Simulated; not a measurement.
# Fe4Co2Si2S8, r2SCAN: a self-consistent calculation at fixed positions

Program: an electronic-structure code (development build), plane waves with its own PAW datasets. The cell is a known structure type with other elements put in, at an estimated volume. It was generated, and needn't be a real material.

## Input

Lengths are in Å, energies in eV and positions fractional. Keys for the starting density, mixing and convergence are left out.

```yaml
crystal:
  lattice:
    - [7.41212724, 0.0, 0.0]
    - [0.0, 6.37835219, 0.0]
    - [0.0, 0.0, 6.11853873]
  atoms:
    - { symbol: Fe, position: [0.24741, 0.17426, 0.33723] }
    - { symbol: Fe, position: [0.25259, 0.82574, 0.83723] }
    - { symbol: Fe, position: [0.75259, 0.17426, 0.33723] }
    - { symbol: Fe, position: [0.74741, 0.82574, 0.83723] }
    - { symbol: Co, position: [0.0, 0.34747, 0.84124] }
    - { symbol: Co, position: [0.5, 0.65253, 0.34124] }
    - { symbol: Si, position: [0.0, 0.6743, 0.3451] }
    - { symbol: Si, position: [0.5, 0.3257, 0.8451] }
    - { symbol: S, position: [0.0, 0.3611, 0.4632] }
    - { symbol: S, position: [0.5, 0.6389, 0.9632] }
    - { symbol: S, position: [0.0, 0.6784, 0.9961] }
    - { symbol: S, position: [0.5, 0.3216, 0.4961] }
    - { symbol: S, position: [0.26269, 0.1724, 0.9589] }
    - { symbol: S, position: [0.23731, 0.8276, 0.4589] }
    - { symbol: S, position: [0.73731, 0.1724, 0.9589] }
    - { symbol: S, position: [0.76269, 0.8276, 0.4589] }
kpoints:
  mp_grid: { grid: [3, 3, 3], shift: [0.0, 0.5, 0.5] }
magnetization:
  spin_polarized: false
scf:
  occupations: { method: fermi_dirac }
  lower_state_search: "off"
hamiltonian:
  pseudopotentials: { kind: paw }
  xc: r2scan
basis:
  ecutwfc: 500
```

## Result

- Free energy: -36729.9954 eV per cell, -2295.6247 eV per atom (its zero depends on the PAW datasets)
- Energy extrapolated to zero smearing: -36729.6265 eV per cell
- Valence electrons: 154
- k-points at the start of the run: 8
- Spin: not polarised

Electrons near each atom are the smooth valence density's integral over a sphere (radii in Å: Fe 1.40, Co 1.39, Si 1.40, S 1.32). The spheres may overlap, only waves up to 11 Å⁻¹ are summed, and the values aren't ionic charges.

| Atom | Electrons |
|---|---|
| Fe 1 | 15.67 |
| Fe 2 | 15.67 |
| Fe 3 | 15.67 |
| Fe 4 | 15.67 |
| Co 5 | 16.56 |
| Co 6 | 16.56 |
| Si 7 | 4.12 |
| Si 8 | 4.12 |
| S 9 | 5.59 |
| S 10 | 5.59 |
| S 11 | 5.60 |
| S 12 | 5.60 |
| S 13 | 5.57 |
| S 14 | 5.57 |
| S 15 | 5.57 |
| S 16 | 5.57 |

Long-wave Fourier components of the smooth valence density, as its integral over the cell times exp(-iG·r), in electrons:

| h k l | d, Å | Re | Im |
|---|---|---|---|
| 0 1 0 | 6.378 | 4.70 | 0.00 |
| 1 1 0 | 4.835 | 0.00 | -18.7 |
| 1 -1 0 | 4.835 | 0.00 | 18.7 |
| 1 0 1 | 4.719 | 12.0 | 18.4 |
| 1 0 -1 | 4.719 | 12.0 | -18.4 |
| 0 1 1 | 4.415 | -15.7 | 9.44 |
| 0 1 -1 | 4.415 | 15.7 | 9.44 |
| 1 1 1 | 3.793 | -7.22 | -11.7 |
| 1 1 -1 | 3.793 | -7.22 | 11.7 |
| 1 -1 1 | 3.793 | -7.22 | -11.7 |
| 1 -1 -1 | 3.793 | -7.22 | 11.7 |
| 2 0 0 | 3.706 | -19.7 | 0.00 |
| 2 1 0 | 3.204 | -49.2 | 0.00 |
| 2 -1 0 | 3.204 | -49.2 | 0.00 |

This state isn't known to be the ground state.
